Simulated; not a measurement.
# Si4Au4, a composed functional: a self-consistent calculation at fixed positions

Program: an electronic-structure code (development build), plane waves with its own PAW datasets. The cell is a known structure type with other elements put in, then strained and with its atoms displaced. It was generated, and needn't be a real material.

## Input

Lengths are in Å, energies in eV and positions fractional. Keys for the starting density, mixing and convergence are left out.

```yaml
crystal:
  lattice:
    - [6.336952, 0.109869, 0.016202]
    - [0.103573, 5.932939, -0.010455]
    - [0.009824, -0.006725, 3.728842]
  atoms:
    - { symbol: Si, position: [0.561221, 0.181655, 0.224677] }
    - { symbol: Si, position: [0.425572, 0.823588, 0.789754] }
    - { symbol: Si, position: [0.072765, 0.313164, 0.728708] }
    - { symbol: Si, position: [0.935391, 0.672563, 0.236656] }
    - { symbol: Au, position: [0.190973, 0.979673, 0.238867] }
    - { symbol: Au, position: [0.800366, 0.991272, 0.739708] }
    - { symbol: Au, position: [0.689122, 0.487332, 0.741549] }
    - { symbol: Au, position: [0.308567, 0.498821, 0.233454] }
kpoints:
  mp_grid: { grid: [3, 3, 5], shift: [0.5, 0.5, 0.5] }
magnetization:
  spin_polarized: false
scf:
  occupations: { method: fermi_dirac }
  lower_state_search: "off"
hamiltonian:
  pseudopotentials: { kind: paw }
  xc: { exchange: r2scan, correlation: pbe }
basis:
  ecutwfc: 500
```

## Result

- Free energy: -55200.2074 eV per cell, -6900.0259 eV per atom (its zero depends on the PAW datasets)
- Energy extrapolated to zero smearing: -55200.1515 eV per cell
- Valence electrons: 92
- k-points at the start of the run: 23
- Spin: not polarised

Electrons near each atom are the smooth valence density's integral over a sphere (radii in Å: Si 1.40, Au 1.40). The spheres may overlap, only waves up to 11 Å⁻¹ are summed, and the values aren't ionic charges.

| Atom | Electrons |
|---|---|
| Si 1 | 3.34 |
| Si 2 | 3.38 |
| Si 3 | 3.22 |
| Si 4 | 3.31 |
| Au 5 | 18.05 |
| Au 6 | 17.96 |
| Au 7 | 17.96 |
| Au 8 | 18.04 |

Long-wave Fourier components of the smooth valence density, as its integral over the cell times exp(-iG·r), in electrons:

| h k l | d, Å | Re | Im |
|---|---|---|---|
| 1 0 0 | 6.334 | -1.01 | -0.13 |
| 0 1 0 | 5.930 | -0.09 | 1.43 |
| 1 1 0 | 4.406 | 19.6 | 1.86 |
| 1 -1 0 | 4.256 | 15.5 | -1.10 |
| 0 0 1 | 3.729 | 1.37 | 0.02 |
| 1 0 1 | 3.221 | -44.9 | -4.13 |
| 1 0 -1 | 3.206 | 43.5 | -2.55 |
| 2 0 0 | 3.167 | -33.8 | -1.24 |
| 0 1 -1 | 3.162 | -2.13 | 0.23 |
| 0 1 1 | 3.151 | 1.45 | 0.62 |
| 0 2 0 | 2.965 | 43.4 | 6.19 |
| 1 1 1 | 2.848 | 2.98 | -1.04 |
| 1 1 -1 | 2.845 | -2.23 | 1.58 |
| 2 1 0 | 2.835 | -3.06 | -1.54 |

This state isn't known to be the ground state.
